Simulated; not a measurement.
# Gd2S4, PBE: a self-consistent calculation at fixed positions

Program: an electronic-structure code (development build), plane waves with its own PAW datasets. The cell is strained, with displaced atoms. It was generated, and needn't be a real material.

## Input

Lengths are in Å, energies in eV and positions fractional. Keys for the starting density, mixing and convergence are left out.

```yaml
crystal:
  lattice:
    - [0.019747, 3.847343, 3.799843]
    - [3.889085, -0.008925, 3.828515]
    - [3.939308, 3.926238, -0.059148]
  atoms:
    - { symbol: Gd, position: [0.000365, 0.976391, 0.992006] }
    - { symbol: Gd, position: [0.25946, 0.2221, 0.251873] }
    - { symbol: S, position: [0.615667, 0.643838, 0.642392] }
    - { symbol: S, position: [0.1155, 0.616326, 0.624721] }
    - { symbol: S, position: [0.58931, 0.638564, 0.112342] }
    - { symbol: S, position: [0.603943, 0.101613, 0.669428] }
kpoints:
  mp_grid: { grid: [4, 4, 4], shift: [0.5, 0.0, 0.0] }
magnetization:
  spin_polarized: false
scf:
  occupations: { method: fermi_dirac }
  lower_state_search: "off"
hamiltonian:
  pseudopotentials: { kind: paw }
  xc: pbe
basis:
  ecutwfc: 420
```

## Result

- Free energy: -22261.1316 eV per cell, -3710.1886 eV per atom (its zero depends on the PAW datasets)
- Energy extrapolated to zero smearing: -22260.3395 eV per cell
- Valence electrons: 60
- k-points at the start of the run: 32
- Spin: not polarised

Electrons near each atom are the smooth valence density's integral over a sphere (radii in Å: Gd 1.40, S 1.32). The spheres may overlap, only waves up to 11 Å⁻¹ are summed, and the values aren't ionic charges.

| Atom | Electrons |
|---|---|
| Gd 1 | 15.89 |
| Gd 2 | 15.87 |
| S 3 | 5.26 |
| S 4 | 5.21 |
| S 5 | 5.27 |
| S 6 | 5.26 |

Long-wave Fourier components of the smooth valence density, as its integral over the cell times exp(-iG·r), in electrons:

| h k l | d, Å | Re | Im |
|---|---|---|---|
| 0 0 1 | 4.552 | 9.15 | -5.89 |
| 0 1 0 | 4.475 | 10.9 | -4.69 |
| 1 1 1 | 4.460 | 7.58 | 8.99 |
| 1 0 0 | 4.431 | 5.95 | -8.94 |
| 0 1 1 | 3.904 | -0.11 | 0.52 |
| 1 0 1 | 3.890 | -2.00 | 1.39 |
| 1 1 0 | 3.843 | -1.12 | 0.26 |
| 1 1 2 | 2.780 | 19.4 | 2.92 |
| 0 1 -1 | 2.765 | 19.5 | 2.31 |
| 1 0 -1 | 2.749 | 19.2 | -0.29 |
| 1 -1 0 | 2.731 | 18.8 | -2.74 |
| 1 2 1 | 2.728 | 18.4 | 6.96 |
| 2 1 1 | 2.704 | 18.7 | 3.26 |
| 1 0 2 | 2.372 | 11.4 | 10.9 |

This state isn't known to be the ground state.
